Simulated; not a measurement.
# Ru3Zr3Si3N, r2SCAN: a self-consistent calculation at fixed positions

Program: an electronic-structure code (development build), plane waves with its own PAW datasets. The cell is a crystal's, with a point defect. It was generated, and needn't be a real material.

## Input

Lengths are in Å, energies in eV and positions fractional. Keys for the starting density, mixing and convergence are left out.

```yaml
crystal:
  lattice:
    - [3.458429, 6.077336, 0.062911]
    - [-3.395952, 6.041265, -0.003361]
    - [0.036406, 0.018887, 3.840404]
  atoms:
    - { symbol: Ru, position: [0.249712, 0.757354, 0.004037] }
    - { symbol: Ru, position: [0.754382, 0.998919, 0.99704] }
    - { symbol: Ru, position: [0.997427, 0.255988, 0.991895] }
    - { symbol: Zr, position: [0.582745, 0.418496, 0.505549] }
    - { symbol: Zr, position: [0.422212, 0.996873, 0.491821] }
    - { symbol: Zr, position: [0.008634, 0.573817, 0.502528] }
    - { symbol: Si, position: [0.998867, 0.998466, 0.49859] }
    - { symbol: Si, position: [0.335513, 0.334123, 0.012724] }
    - { symbol: Si, position: [0.667631, 0.664411, 0.999396] }
    - { symbol: "N", position: [0.015979, 0.197966, 0.46614] }
kpoints:
  mp_grid: { grid: [3, 3, 5], shift: [0.0, 0.0, 0.0] }
magnetization:
  spin_polarized: false
scf:
  occupations: { method: tetrahedron }
  lower_state_search: "off"
hamiltonian:
  pseudopotentials: { kind: paw }
  xc: r2scan
basis:
  ecutwfc: 500
```

## Result

- Free energy: -32565.0605 eV per cell, -3256.5060 eV per atom (its zero depends on the PAW datasets)
- Valence electrons: 101
- k-points at the start of the run: 23
- Spin: not polarised

Electrons near each atom are the smooth valence density's integral over a sphere (radii in Å: Ru 1.40, Zr 1.40, Si 1.40, N 1.02). The spheres may overlap, only waves up to 11 Å⁻¹ are summed, and the values aren't ionic charges.

| Atom | Electrons |
|---|---|
| Ru 1 | 15.16 |
| Ru 2 | 15.14 |
| Ru 3 | 15.71 |
| Zr 4 | 9.91 |
| Zr 5 | 9.93 |
| Zr 6 | 9.93 |
| Si 7 | 5.33 |
| Si 8 | 3.59 |
| Si 9 | 3.60 |
| N 10 | 5.53 |

Long-wave Fourier components of the smooth valence density, as its integral over the cell times exp(-iG·r), in electrons:

| h k l | d, Å | Re | Im |
|---|---|---|---|
| 1 1 0 | 6.059 | 7.79 | -4.87 |
| 1 0 0 | 5.992 | 11.4 | -0.45 |
| 0 1 0 | 5.939 | 8.01 | -4.29 |
| 0 0 1 | 3.840 | 10.5 | -0.48 |
| 2 1 0 | 3.495 | -14.3 | -12.1 |
| 1 2 0 | 3.464 | -16.2 | 8.10 |
| 1 -1 0 | 3.427 | -13.8 | 12.9 |
| 1 0 1 | 3.265 | 8.40 | 0.75 |
| 1 1 1 | 3.258 | 11.1 | 2.96 |
| 0 1 -1 | 3.242 | 11.4 | 4.15 |
| 1 1 -1 | 3.229 | 12.1 | 2.89 |
| 0 1 1 | 3.207 | 11.4 | 2.82 |
| 1 0 -1 | 3.202 | 10.1 | 0.69 |
| 2 2 0 | 3.029 | -0.85 | -1.67 |

This state isn't known to be the ground state.
